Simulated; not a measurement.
# Pd10B4, r2SCAN: a self-consistent calculation at fixed positions

Program: an electronic-structure code (development build), plane waves with its own PAW datasets. The cell is disordered. It was generated, and needn't be a real material.

## Input

Lengths are in Å, energies in eV and positions fractional. Keys for the starting density, mixing and convergence are left out.

```yaml
crystal:
  lattice:
    - [4.838402, -0.009944, -0.816467]
    - [0.556765, 5.612647, 1.274825]
    - [0.852441, -1.24904, 6.503082]
  atoms:
    - { symbol: Pd, position: [0.018893, 0.893435, 0.846259] }
    - { symbol: Pd, position: [0.859942, 0.745572, 0.51413] }
    - { symbol: Pd, position: [0.725184, 0.505091, 0.818475] }
    - { symbol: Pd, position: [0.150452, 0.808072, 0.215592] }
    - { symbol: Pd, position: [0.06088, 0.329473, 0.480559] }
    - { symbol: Pd, position: [0.431291, 0.419293, 0.230817] }
    - { symbol: Pd, position: [0.52309, 0.891698, 0.932855] }
    - { symbol: Pd, position: [0.647359, 0.137312, 0.625567] }
    - { symbol: B, position: [0.859669, 0.216957, 0.037659] }
    - { symbol: B, position: [0.600348, 0.766082, 0.243807] }
    - { symbol: B, position: [0.758847, 0.135957, 0.304977] }
    - { symbol: B, position: [0.237542, 0.143252, 0.068013] }
    - { symbol: Pd, position: [0.231739, 0.424821, 0.833757] }
    - { symbol: Pd, position: [0.363518, 0.754031, 0.590937] }
kpoints:
  mp_grid: { grid: [4, 3, 3], shift: [0.0, 0.0, 0.5] }
magnetization:
  spin_polarized: false
scf:
  occupations: { method: fermi_dirac }
  lower_state_search: "off"
hamiltonian:
  pseudopotentials: { kind: paw }
  xc: r2scan
basis:
  ecutwfc: 500
```

## Result

- Free energy: -70478.0200 eV per cell, -5034.1443 eV per atom (its zero depends on the PAW datasets)
- Energy extrapolated to zero smearing: -70477.8790 eV per cell
- Valence electrons: 192
- k-points at the start of the run: 19
- Spin: not polarised

Electrons near each atom are the smooth valence density's integral over a sphere (radii in Å: Pd 1.40, B 1.15). The spheres may overlap, only waves up to 11 Å⁻¹ are summed, and the values aren't ionic charges.

| Atom | Electrons |
|---|---|
| Pd 1 | 17.67 |
| Pd 2 | 17.77 |
| Pd 3 | 17.66 |
| Pd 4 | 17.56 |
| Pd 5 | 17.39 |
| Pd 6 | 17.46 |
| Pd 7 | 17.72 |
| Pd 8 | 17.51 |
| B 9 | 2.61 |
| B 10 | 2.64 |
| B 11 | 2.60 |
| B 12 | 2.81 |
| Pd 13 | 17.53 |
| Pd 14 | 17.62 |

Long-wave Fourier components of the smooth valence density, as its integral over the cell times exp(-iG·r), in electrons:

| h k l | d, Å | Re | Im |
|---|---|---|---|
| 0 0 1 | 6.665 | -9.10 | 30.4 |
| 0 1 0 | 5.767 | -7.01 | 22.2 |
| 1 0 0 | 4.895 | -0.82 | -8.68 |
| 0 1 1 | 4.467 | 2.20 | 6.26 |
| 0 1 -1 | 4.262 | 8.13 | 0.60 |
| 1 0 -1 | 4.020 | 6.76 | -8.03 |
| 1 0 1 | 3.875 | -29.3 | -9.56 |
| 1 1 0 | 3.844 | 7.54 | 14.0 |
| 1 -1 0 | 3.630 | -1.69 | 4.32 |
| 0 0 2 | 3.332 | -4.59 | 9.12 |
| 1 1 1 | 3.332 | 12.5 | -15.5 |
| 1 1 -1 | 3.328 | 0.43 | 8.72 |
| 1 -1 -1 | 3.269 | 17.0 | -0.55 |
| 1 -1 1 | 3.112 | 2.82 | -17.8 |

This state isn't known to be the ground state.
